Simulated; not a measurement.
# Dy2Cl2O4H4, PBE: a self-consistent calculation at fixed positions

Program: an electronic-structure code (development build), plane waves with its own PAW datasets. The cell is strained, with displaced atoms. It was generated, and needn't be a real material.

## Input

Lengths are in Å, energies in eV and positions fractional. Keys for the starting density, mixing and convergence are left out.

```yaml
crystal:
  lattice:
    - [6.102985, -0.022451, -0.010516]
    - [-0.013215, 3.590694, -0.01599]
    - [-2.028286, -0.020172, 6.215143]
  atoms:
    - { symbol: Dy, position: [0.285766, 0.258766, 0.118068] }
    - { symbol: Dy, position: [0.712144, 0.739444, 0.881468] }
    - { symbol: Cl, position: [0.241577, 0.744963, 0.430894] }
    - { symbol: Cl, position: [0.770454, 0.253327, 0.567547] }
    - { symbol: O, position: [0.102451, 0.741493, 0.90965] }
    - { symbol: O, position: [0.895237, 0.251883, 0.090026] }
    - { symbol: H, position: [0.123971, 0.748766, 0.770923] }
    - { symbol: H, position: [0.87231, 0.247967, 0.226196] }
    - { symbol: O, position: [0.553093, 0.742478, 0.163296] }
    - { symbol: O, position: [0.445481, 0.257964, 0.836175] }
    - { symbol: H, position: [0.66473, 0.75204, 0.299982] }
    - { symbol: H, position: [0.332191, 0.255906, 0.696913] }
kpoints:
  mp_grid: { grid: [3, 5, 3], shift: [0.0, 0.5, 0.0] }
magnetization:
  spin_polarized: false
scf:
  occupations: { method: fermi_dirac }
  lower_state_search: "off"
hamiltonian:
  pseudopotentials: { kind: paw }
  xc: pbe
basis:
  ecutwfc: 420
```

## Result

- Free energy: -25708.1363 eV per cell, -2142.3447 eV per atom (its zero depends on the PAW datasets)
- Energy extrapolated to zero smearing: -25707.3538 eV per cell
- Valence electrons: 82
- k-points at the start of the run: 23
- Spin: not polarised

Electrons near each atom are the smooth valence density's integral over a sphere (radii in Å: Dy 1.40, Cl 1.28, O 0.95, H 0.66). The spheres may overlap, only waves up to 11 Å⁻¹ are summed, and the values aren't ionic charges.

| Atom | Electrons |
|---|---|
| Dy 1 | 17.89 |
| Dy 2 | 17.89 |
| Cl 3 | 6.26 |
| Cl 4 | 6.26 |
| O 5 | 5.91 |
| O 6 | 5.92 |
| H 7 | 1.08 |
| H 8 | 1.12 |
| O 9 | 5.91 |
| O 10 | 5.89 |
| H 11 | 1.13 |
| H 12 | 1.09 |

Long-wave Fourier components of the smooth valence density, as its integral over the cell times exp(-iG·r), in electrons:

| h k l | d, Å | Re | Im |
|---|---|---|---|
| 0 0 1 | 6.212 | 29.9 | 0.00 |
| 1 0 0 | 5.798 | -8.13 | -0.06 |
| 1 0 -1 | 5.107 | 13.3 | -0.09 |
| 1 0 1 | 3.702 | -18.1 | 0.07 |
| 0 1 0 | 3.591 | -2.77 | -0.02 |
| 1 0 -2 | 3.182 | 19.0 | 0.34 |
| 0 1 -1 | 3.121 | 9.94 | 0.22 |
| 0 0 2 | 3.106 | 4.82 | 0.01 |
| 0 1 1 | 3.097 | -12.8 | -0.24 |
| 1 -1 0 | 3.066 | 15.7 | 0.47 |
| 1 1 0 | 3.039 | -14.6 | -0.36 |
| 2 0 -1 | 3.012 | -11.5 | -0.81 |
| 1 -1 -1 | 2.939 | 11.8 | -0.23 |
| 1 1 -1 | 2.936 | -12.9 | 0.23 |

This state isn't known to be the ground state.
